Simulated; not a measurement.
# Os3Ga3Mg3, PBE0: a self-consistent calculation at fixed positions

Program: an electronic-structure code (development build), plane waves with its own PAW datasets. The cell is a known structure type with other elements put in, then strained and with its atoms displaced. It was generated, and needn't be a real material.

## Input

Lengths are in Å, energies in eV and positions fractional. Keys for the starting density, mixing and convergence are left out.

```yaml
crystal:
  lattice:
    - [7.26589, 0.060022, -0.134411]
    - [-3.580965, 6.326895, 0.071912]
    - [-0.061545, 0.002488, 3.269579]
  atoms:
    - { symbol: Os, position: [0.998629, 0.998796, 0.952547] }
    - { symbol: Os, position: [0.332701, 0.655574, 0.491895] }
    - { symbol: Os, position: [0.673171, 0.340472, 0.475773] }
    - { symbol: Ga, position: [0.280028, 0.997849, 0.481075] }
    - { symbol: Ga, position: [0.735637, 0.716272, 0.473453] }
    - { symbol: Ga, position: [0.999409, 0.27589, 0.518333] }
    - { symbol: Mg, position: [0.606328, 0.977451, 0.993283] }
    - { symbol: Mg, position: [0.382721, 0.394952, 0.977178] }
    - { symbol: Mg, position: [0.993911, 0.629623, 0.980904] }
kpoints:
  mp_grid: { grid: [2, 2, 3], shift: [0, 0, 0] }
magnetization:
  spin_polarized: false
scf:
  occupations: { method: fermi_dirac }
hamiltonian:
  pseudopotentials: { kind: paw }
  xc: pbe0
basis:
  ecutwfc: 420
```

## Result

The hybrid ran on the mesh above. Its free energy and density were then corrected to a 3×3×6 mesh, by adding the change that a PBE run showed between the two meshes.

- Free energy: -51271.3655 eV per cell, -5696.8184 eV per atom (its zero depends on the PAW datasets)
- Valence electrons: 117
- k-points at the start of the run: 8
- Spin: not polarised

Electrons near each atom are the smooth valence density's integral over a sphere (radii in Å: Os 1.40, Ga 1.40, Mg 1.40). The spheres may overlap, only waves up to 11 Å⁻¹ are summed, and the values aren't ionic charges.

| Atom | Electrons |
|---|---|
| Os 1 | 15.04 |
| Os 2 | 14.81 |
| Os 3 | 14.76 |
| Ga 4 | 12.09 |
| Ga 5 | 12.25 |
| Ga 6 | 12.20 |
| Mg 7 | 9.11 |
| Mg 8 | 9.21 |
| Mg 9 | 9.19 |

Long-wave Fourier components of the smooth valence density, as its integral over the cell times exp(-iG·r), in electrons:

| h k l | d, Å | Re | Im |
|---|---|---|---|
| 0 1 0 | 6.356 | 1.55 | 2.31 |
| 1 0 0 | 6.351 | 4.27 | 0.45 |
| 1 -1 0 | 6.261 | 5.03 | -0.51 |
| 1 1 0 | 3.686 | 9.06 | -5.82 |
| 1 -2 0 | 3.634 | 5.98 | -5.22 |
| 2 -1 0 | 3.631 | 12.5 | 3.36 |
| 0 0 1 | 3.268 | -16.3 | 1.62 |
| 0 2 0 | 3.178 | 2.36 | 1.21 |
| 2 0 0 | 3.175 | 0.37 | 3.19 |
| 2 -2 0 | 3.131 | -3.64 | 0.10 |
| 1 0 -1 | 2.944 | 5.21 | -4.91 |
| 1 -1 -1 | 2.937 | 11.5 | -1.30 |
| 0 1 1 | 2.909 | 10.8 | 3.54 |
| 0 1 -1 | 2.904 | 7.45 | 0.34 |

This state isn't known to be the ground state.
